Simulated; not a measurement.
# Ge4S4U4, r2SCAN +U: a self-consistent calculation at fixed positions

Program: an electronic-structure code (development build), plane waves with its own PAW datasets. The cell matches entry 1537526 of the Crystallography Open Database, at 1.003 times its volume per atom.

## Input

Lengths are in Å, energies in eV and positions fractional. Keys for the starting density, mixing and convergence are left out.

```yaml
crystal:
  lattice:
    - [3.81482075, 0.0, 0.0]
    - [0.0, 3.81482075, 0.0]
    - [0.0, 0.0, 16.62658073]
  atoms:
    - { symbol: Ge, position: [0.0, 0.5, 0.316] }
    - { symbol: Ge, position: [0.0, 0.5, 0.816] }
    - { symbol: Ge, position: [0.5, 0.0, 0.184] }
    - { symbol: Ge, position: [0.5, 0.0, 0.684] }
    - { symbol: S, position: [0.0, 0.0, 0.0] }
    - { symbol: S, position: [0.0, 0.0, 0.5] }
    - { symbol: S, position: [0.5, 0.5, 0.0] }
    - { symbol: S, position: [0.5, 0.5, 0.5] }
    - { symbol: U, position: [0.0, 0.5, 0.1444], spin: 2.0 }
    - { symbol: U, position: [0.0, 0.5, 0.6444], spin: 2.0 }
    - { symbol: U, position: [0.5, 0.0, 0.3556], spin: 2.0 }
    - { symbol: U, position: [0.5, 0.0, 0.8556], spin: 2.0 }
kpoints:
  mp_grid: { grid: [5, 5, 1], shift: [0.5, 0.5, 0.0] }
magnetization:
  spin_polarized: true
scf:
  occupations: { method: fermi_dirac }
hamiltonian:
  pseudopotentials: { kind: paw }
  xc: r2scan
  hubbard:
    projectors: all-electron-ortho-atomic
    sites: [{ species: U, l: f, u_eff: 3.48 }]
basis:
  ecutwfc: 500
```

## Result

- Free energy: -77229.0011 eV per cell, -6435.7501 eV per atom (its zero depends on the PAW datasets)
- Energy extrapolated to zero smearing: -77228.9074 eV per cell
- Valence electrons: 136
- k-points at the start of the run: 13 (the crystal's symmetry wasn't imposed)
- Spin: collinear
- Total spin moment of the cell: about 10.6 μB

Electrons near each atom are the smooth valence density's integral over a sphere (radii in Å: Ge 1.40, S 1.32, U 1.40). The spheres may overlap, only waves up to 11 Å⁻¹ are summed, and the values aren't ionic charges. The spin moments are the program's own, from other spheres that don't overlap.

| Atom | Electrons | Spin moment, μB |
|---|---|---|
| Ge 1 | 13.30 | -0.03 |
| Ge 2 | 13.30 | -0.03 |
| Ge 3 | 13.30 | -0.03 |
| Ge 4 | 13.30 | -0.03 |
| S 5 | 5.22 | -0.07 |
| S 6 | 5.22 | -0.07 |
| S 7 | 5.22 | -0.07 |
| S 8 | 5.22 | -0.07 |
| U 9 | 11.06 | 2.41 |
| U 10 | 11.06 | 2.41 |
| U 11 | 11.06 | 2.41 |
| U 12 | 11.06 | 2.41 |

Long-wave Fourier components of the smooth valence density, as the integral over the cell of the density times exp(-iG·r), in electrons:

| h k l | d, Å | Re | Im |
|---|---|---|---|
| 0 0 2 | 8.313 | -26.1 | 0.00 |
| 0 0 4 | 4.157 | -17.9 | 0.00 |
| 0 1 2 | 3.467 | 0.00 | -4.60 |
| 0 1 -2 | 3.467 | 0.00 | 4.60 |
| 1 0 2 | 3.467 | 0.00 | 4.59 |
| 1 0 -2 | 3.467 | 0.00 | -4.59 |
| 0 1 4 | 2.811 | 0.00 | 27.9 |
| 0 1 -4 | 2.811 | 0.00 | -27.9 |
| 1 0 4 | 2.811 | 0.00 | -27.9 |
| 1 0 -4 | 2.811 | 0.00 | 27.9 |
| 0 0 6 | 2.771 | 51.3 | 0.00 |
| 1 1 0 | 2.697 | -46.1 | 0.00 |
| 1 -1 0 | 2.697 | -46.1 | 0.00 |
| 1 1 2 | 2.566 | 35.2 | 0.03 |

This state isn't known to be the ground state. An open f shell has many self-consistent states, and a run often ends in a higher one.
